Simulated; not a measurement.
# Tl2, PBE: a self-consistent calculation at fixed positions

Program: an electronic-structure code (development build), plane waves with its own PAW datasets. The cell is a known structure type with other elements put in, then strained and with its atoms displaced. It was generated, and needn't be a real material.

## Input

Lengths are in Å, energies in eV and positions fractional. Keys for the starting density, mixing and convergence are left out.

```yaml
crystal:
  lattice:
    - [2.217457, 3.835755, 0.001218]
    - [-2.219723, 3.837063, 0.002539]
    - [-0.003447, 0.00566, 11.562186]
  atoms:
    - { symbol: Tl, position: [0.366118, 0.34828, 0.2814] }
    - { symbol: Tl, position: [0.690993, 0.625235, 0.725562] }
kpoints:
  mp_grid: { grid: [5, 5, 2], shift: [0.5, 0.0, 0.0] }
magnetization:
  spin_polarized: false
scf:
  occupations: { method: fermi_dirac }
  lower_state_search: "off"
hamiltonian:
  pseudopotentials: { kind: paw }
  xc: pbe
basis:
  ecutwfc: 420
```

## Result

- Free energy: -22886.4745 eV per cell, -11443.2373 eV per atom (its zero depends on the PAW datasets)
- Energy extrapolated to zero smearing: -22886.4088 eV per cell
- Valence electrons: 26
- k-points at the start of the run: 26
- Spin: not polarised

Electrons near each atom are the smooth valence density's integral over a sphere (radii in Å: Tl 1.40). The spheres may overlap, only waves up to 11 Å⁻¹ are summed, and the values aren't ionic charges.

| Atom | Electrons |
|---|---|
| Tl 1 | 11.11 |
| Tl 2 | 11.11 |

Long-wave Fourier components of the smooth valence density, as its integral over the cell times exp(-iG·r), in electrons:

| h k l | d, Å | Re | Im |
|---|---|---|---|
| 0 0 1 | 11.562 | -4.33 | 0.09 |
| 0 0 2 | 5.781 | -20.1 | 0.88 |
| 0 0 3 | 3.854 | 8.70 | -0.57 |
| 0 1 0 | 3.842 | -10.9 | -0.91 |
| 1 0 0 | 3.840 | -8.73 | 1.58 |
| 1 1 0 | 3.836 | -5.30 | 0.51 |
| 0 1 1 | 3.647 | -10.5 | -0.64 |
| 0 1 -1 | 3.645 | 14.1 | 1.48 |
| 1 0 -1 | 3.644 | 15.0 | -2.39 |
| 1 0 1 | 3.644 | -12.0 | 2.45 |
| 1 1 1 | 3.642 | 16.1 | -1.91 |
| 1 1 -1 | 3.640 | -14.3 | 1.07 |
| 0 1 2 | 3.201 | 12.8 | 0.50 |
| 1 0 -2 | 3.199 | 2.90 | -0.40 |

This state isn't known to be the ground state.
